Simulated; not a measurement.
# Cl2Zr2, LC-ωPBE: a self-consistent calculation at fixed positions

Program: an electronic-structure code (development build), plane waves with its own PAW datasets. The cell matches entry 1530903 of the Crystallography Open Database, at 0.972 times its volume per atom.

## Input

Lengths are in Å, energies in eV and positions fractional. Keys for the starting density, mixing and convergence are left out.

```yaml
crystal:
  lattice:
    - [1.688887, 2.925231, 0.0]
    - [-1.688887, 2.925231, 0.0]
    - [0.0, -1.950154, 8.802684]
  atoms:
    - { symbol: Cl, position: [0.3708, 0.3708, 0.1124] }
    - { symbol: Cl, position: [0.6292, 0.6292, 0.8876] }
    - { symbol: Zr, position: [0.1276, 0.1276, 0.3828] }
    - { symbol: Zr, position: [0.8724, 0.8724, 0.6172] }
kpoints:
  mp_grid: { grid: [4, 4, 1], shift: [0, 0, 0] }
magnetization:
  spin_polarized: false
scf:
  occupations: { method: gaussian, width: 0.266 }
hamiltonian:
  pseudopotentials: { kind: paw }
  xc: lc_wpbe
basis:
  ecutwfc: 420
```

## Result

The hybrid ran on the mesh above. Its free energy and density were then corrected to a 6×6×2 mesh, by adding the change that a PBE run showed between the two meshes.

- Free energy: -10529.5747 eV per cell, -2632.3937 eV per atom (its zero depends on the PAW datasets)
- Valence electrons: 38
- k-points at the start of the run: 7
- Spin: not polarised

Electrons near each atom are the smooth valence density's integral over a sphere (radii in Å: Cl 1.28, Zr 1.40). The spheres may overlap, only waves up to 11 Å⁻¹ are summed, and the values aren't ionic charges.

| Atom | Electrons |
|---|---|
| Cl 1 | 6.17 |
| Cl 2 | 6.17 |
| Zr 3 | 9.85 |
| Zr 4 | 9.85 |

Long-wave Fourier components of the smooth valence density, as its integral over the cell times exp(-iG·r), in electrons:

| h k l | d, Å | Re | Im |
|---|---|---|---|
| 0 0 1 | 8.803 | -6.14 | 0.00 |
| 0 0 2 | 4.401 | 3.55 | 0.00 |
| 0 0 3 | 2.934 | 2.60 | 0.00 |
| 0 1 0 | 2.908 | 3.14 | 0.00 |
| 1 0 0 | 2.908 | 3.14 | 0.00 |
| 1 1 -1 | 2.908 | 3.13 | 0.00 |
| 0 1 -1 | 2.856 | -0.77 | 0.00 |
| 1 0 -1 | 2.856 | -0.77 | 0.00 |
| 1 1 0 | 2.856 | -0.76 | 0.00 |
| 0 1 1 | 2.675 | -15.7 | 0.00 |
| 1 0 1 | 2.675 | -15.7 | 0.00 |
| 1 1 -2 | 2.675 | -15.6 | 0.00 |
| 0 1 -2 | 2.559 | -2.61 | 0.00 |
| 1 0 -2 | 2.559 | -2.61 | 0.00 |

This state isn't known to be the ground state.
